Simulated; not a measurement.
# Ag3Bi3S6, PBE: a self-consistent calculation at fixed positions

Program: an electronic-structure code (development build), plane waves with its own PAW datasets. The cell is strained, with displaced atoms. It was generated, and needn't be a real material.

## Input

Lengths are in Å, energies in eV and positions fractional. Keys for the starting density, mixing and convergence are left out.

```yaml
crystal:
  lattice:
    - [2.041056, 3.536832, 0.002527]
    - [-2.04291, 3.537902, 0.000544]
    - [0.009284, 0.008304, 19.121705]
  atoms:
    - { symbol: Ag, position: [0.056969, 0.045126, 0.006843] }
    - { symbol: Ag, position: [0.299159, 0.346616, 0.662887] }
    - { symbol: Ag, position: [0.607948, 0.674175, 0.323746] }
    - { symbol: Bi, position: [0.982157, 0.074904, 0.499314] }
    - { symbol: Bi, position: [0.406323, 0.356156, 0.1574] }
    - { symbol: Bi, position: [0.686001, 0.639603, 0.83505] }
    - { symbol: S, position: [0.941543, 0.062078, 0.250846] }
    - { symbol: S, position: [0.047031, 0.980977, 0.741355] }
    - { symbol: S, position: [0.283224, 0.391851, 0.913881] }
    - { symbol: S, position: [0.66847, 0.696663, 0.062514] }
    - { symbol: S, position: [0.330175, 0.352239, 0.402435] }
    - { symbol: S, position: [0.599969, 0.686153, 0.599861] }
kpoints:
  mp_grid: { grid: [5, 5, 1], shift: [0.0, 0.0, 0.0] }
magnetization:
  spin_polarized: false
scf:
  occupations: { method: gaussian, width: 0.0214 }
  lower_state_search: "off"
hamiltonian:
  pseudopotentials: { kind: paw }
  xc: pbe
basis:
  ecutwfc: 420
```

## Result

- Free energy: -65375.3130 eV per cell, -5447.9427 eV per atom (its zero depends on the PAW datasets)
- Energy extrapolated to zero smearing: -65375.3130 eV per cell
- Valence electrons: 138
- k-points at the start of the run: 13
- Spin: not polarised

Electrons near each atom are the smooth valence density's integral over a sphere (radii in Å: Ag 1.40, Bi 1.40, S 1.32). The spheres may overlap, only waves up to 11 Å⁻¹ are summed, and the values aren't ionic charges.

| Atom | Electrons |
|---|---|
| Ag 1 | 18.03 |
| Ag 2 | 17.98 |
| Ag 3 | 17.94 |
| Bi 4 | 12.55 |
| Bi 5 | 12.62 |
| Bi 6 | 12.63 |
| S 7 | 5.25 |
| S 8 | 5.21 |
| S 9 | 5.29 |
| S 10 | 5.31 |
| S 11 | 5.18 |
| S 12 | 5.21 |

Long-wave Fourier components of the smooth valence density, as the integral over the cell of the density times exp(-iG·r), in electrons:

| h k l | d, Å | Re | Im |
|---|---|---|---|
| 0 0 1 | 19.122 | 2.00 | -0.40 |
| 0 0 2 | 9.561 | -0.40 | -3.23 |
| 0 0 3 | 6.374 | 18.9 | 0.50 |
| 0 0 4 | 4.780 | -1.18 | -5.85 |
| 0 0 5 | 3.824 | -3.72 | -8.24 |
| 0 1 0 | 3.538 | -4.91 | -6.67 |
| 1 1 0 | 3.537 | 5.70 | -13.5 |
| 1 0 0 | 3.536 | -4.45 | -6.26 |
| 0 1 -1 | 3.479 | -0.53 | 3.29 |
| 1 1 1 | 3.479 | -1.11 | -12.5 |
| 0 1 1 | 3.478 | 11.6 | -1.22 |
| 1 0 1 | 3.478 | 16.1 | 7.59 |
| 1 1 -1 | 3.478 | 10.8 | 5.42 |
| 1 0 -1 | 3.476 | -3.32 | -9.11 |

This state isn't known to be the ground state.
